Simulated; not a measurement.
# Ba4Mg2S8, PBE: a self-consistent calculation at fixed positions

Program: an electronic-structure code (development build), plane waves with its own PAW datasets. The cell is a known structure type with other elements put in, then strained and with its atoms displaced. It was generated, and needn't be a real material.

## Input

Lengths are in Å, energies in eV and positions fractional. Keys for the starting density, mixing and convergence are left out.

```yaml
crystal:
  lattice:
    - [0.268199, 6.074681, 5.796851]
    - [6.110398, 0.131698, 5.933352]
    - [6.028306, 6.129089, 0.21379]
  atoms:
    - { symbol: Ba, position: [0.628198, 0.63037, 0.623736] }
    - { symbol: Ba, position: [0.122292, 0.621146, 0.64149] }
    - { symbol: Ba, position: [0.622763, 0.619453, 0.120692] }
    - { symbol: Ba, position: [0.612654, 0.126396, 0.622048] }
    - { symbol: Mg, position: [0.006423, 0.997935, 0.003819] }
    - { symbol: Mg, position: [0.255084, 0.250937, 0.240419] }
    - { symbol: S, position: [0.375934, 0.38239, 0.379509] }
    - { symbol: S, position: [0.382662, 0.883942, 0.865527] }
    - { symbol: S, position: [0.385304, 0.366939, 0.871729] }
    - { symbol: S, position: [0.869522, 0.380482, 0.87731] }
    - { symbol: S, position: [0.856888, 0.364616, 0.389697] }
    - { symbol: S, position: [0.876733, 0.880121, 0.859817] }
    - { symbol: S, position: [0.379992, 0.860546, 0.386487] }
    - { symbol: S, position: [0.882346, 0.875104, 0.373524] }
kpoints:
  mp_grid: { grid: [3, 3, 3], shift: [0.0, 0.0, 0.5] }
magnetization:
  spin_polarized: false
scf:
  occupations: { method: fermi_dirac }
  lower_state_search: "off"
hamiltonian:
  pseudopotentials: { kind: paw }
  xc: pbe
basis:
  ecutwfc: 420
```

## Result

- Free energy: -34876.4188 eV per cell, -2491.1728 eV per atom (its zero depends on the PAW datasets)
- Energy extrapolated to zero smearing: -34876.1055 eV per cell
- Valence electrons: 108
- k-points at the start of the run: 14
- Spin: not polarised

Electrons near each atom are the smooth valence density's integral over a sphere (radii in Å: Ba 1.40, Mg 1.40, S 1.32). The spheres may overlap, only waves up to 11 Å⁻¹ are summed, and the values aren't ionic charges.

| Atom | Electrons |
|---|---|
| Ba 1 | 7.48 |
| Ba 2 | 7.50 |
| Ba 3 | 7.49 |
| Ba 4 | 7.53 |
| Mg 5 | 8.82 |
| Mg 6 | 8.75 |
| S 7 | 5.27 |
| S 8 | 5.34 |
| S 9 | 5.30 |
| S 10 | 5.29 |
| S 11 | 5.26 |
| S 12 | 5.22 |
| S 13 | 5.25 |
| S 14 | 5.28 |

Long-wave Fourier components of the smooth valence density, as its integral over the cell times exp(-iG·r), in electrons:

| h k l | d, Å | Re | Im |
|---|---|---|---|
| 1 1 1 | 7.057 | -2.67 | -4.58 |
| 0 1 0 | 6.857 | -2.14 | 1.82 |
| 0 0 1 | 6.717 | -2.11 | 3.60 |
| 1 0 0 | 6.640 | -3.41 | 2.14 |
| 1 0 1 | 6.034 | 0.86 | -0.90 |
| 0 1 1 | 5.925 | -0.82 | -0.61 |
| 1 1 0 | 5.750 | 0.65 | 0.17 |
| 1 1 2 | 4.293 | 15.8 | -1.23 |
| 1 2 1 | 4.255 | 15.9 | 0.84 |
| 2 1 1 | 4.187 | 15.8 | 0.28 |
| 1 -1 0 | 4.165 | 15.8 | -1.53 |
| 0 1 -1 | 4.138 | 15.6 | -0.74 |
| 1 0 -1 | 4.009 | 15.7 | -1.06 |
| 2 1 2 | 3.680 | 13.7 | -16.0 |

This state isn't known to be the ground state.
